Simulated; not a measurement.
# BaMg4Sb3, PBE: a self-consistent calculation at fixed positions

Program: an electronic-structure code (development build), plane waves with its own PAW datasets. The cell is a known structure type with other elements put in, at an estimated volume. It was generated, and needn't be a real material.

## Input

Lengths are in Å, energies in eV and positions fractional. Keys for the starting density, mixing and convergence are left out.

```yaml
crystal:
  lattice:
    - [4.935781, 0.0, 0.0]
    - [0.0, 4.935781, 0.0]
    - [0.0, 0.0, 9.316573]
  atoms:
    - { symbol: Ba, position: [0.0, 0.0, 0.0] }
    - { symbol: Mg, position: [0.0, 0.5, 0.31879] }
    - { symbol: Mg, position: [0.5, 0.0, 0.31879] }
    - { symbol: Mg, position: [0.0, 0.5, 0.68121] }
    - { symbol: Mg, position: [0.5, 0.0, 0.68121] }
    - { symbol: Sb, position: [0.0, 0.0, 0.5] }
    - { symbol: Sb, position: [0.5, 0.5, 0.14723] }
    - { symbol: Sb, position: [0.5, 0.5, 0.85277] }
kpoints:
  mp_grid: { grid: [4, 4, 2], shift: [0.5, 0.5, 0.0] }
magnetization:
  spin_polarized: false
scf:
  occupations: { method: fermi_dirac }
  lower_state_search: "off"
hamiltonian:
  pseudopotentials: { kind: paw }
  xc: pbe
basis:
  ecutwfc: 420
```

## Result

- Free energy: -33101.1116 eV per cell, -4137.6389 eV per atom (its zero depends on the PAW datasets)
- Energy extrapolated to zero smearing: -33101.0497 eV per cell
- Valence electrons: 95
- k-points at the start of the run: 6
- Spin: not polarised

Electrons near each atom are the smooth valence density's integral over a sphere (radii in Å: Ba 1.40, Mg 1.40, Sb 1.40). The spheres may overlap, only waves up to 11 Å⁻¹ are summed, and the values aren't ionic charges.

| Atom | Electrons |
|---|---|
| Ba 1 | 7.37 |
| Mg 2 | 8.84 |
| Mg 3 | 8.84 |
| Mg 4 | 8.84 |
| Mg 5 | 8.84 |
| Sb 6 | 13.20 |
| Sb 7 | 13.23 |
| Sb 8 | 13.23 |

Long-wave Fourier components of the smooth valence density, as its integral over the cell times exp(-iG·r), in electrons:

| h k l | d, Å | Re | Im |
|---|---|---|---|
| 0 0 1 | 9.317 | -4.30 | 0.00 |
| 0 1 0 | 4.936 | -5.75 | 0.00 |
| 1 0 0 | 4.936 | -5.75 | 0.00 |
| 0 0 2 | 4.658 | -10.4 | 0.00 |
| 0 1 1 | 4.362 | -19.4 | 0.00 |
| 0 1 -1 | 4.362 | -19.4 | 0.00 |
| 1 0 1 | 4.362 | -19.4 | 0.00 |
| 1 0 -1 | 4.362 | -19.4 | 0.00 |
| 1 1 0 | 3.490 | 4.32 | 0.00 |
| 1 -1 0 | 3.490 | 4.32 | 0.00 |
| 0 1 2 | 3.388 | 19.4 | 0.00 |
| 0 1 -2 | 3.388 | 19.4 | 0.00 |
| 1 0 2 | 3.388 | 19.4 | 0.00 |
| 1 0 -2 | 3.388 | 19.4 | 0.00 |

This state isn't known to be the ground state.
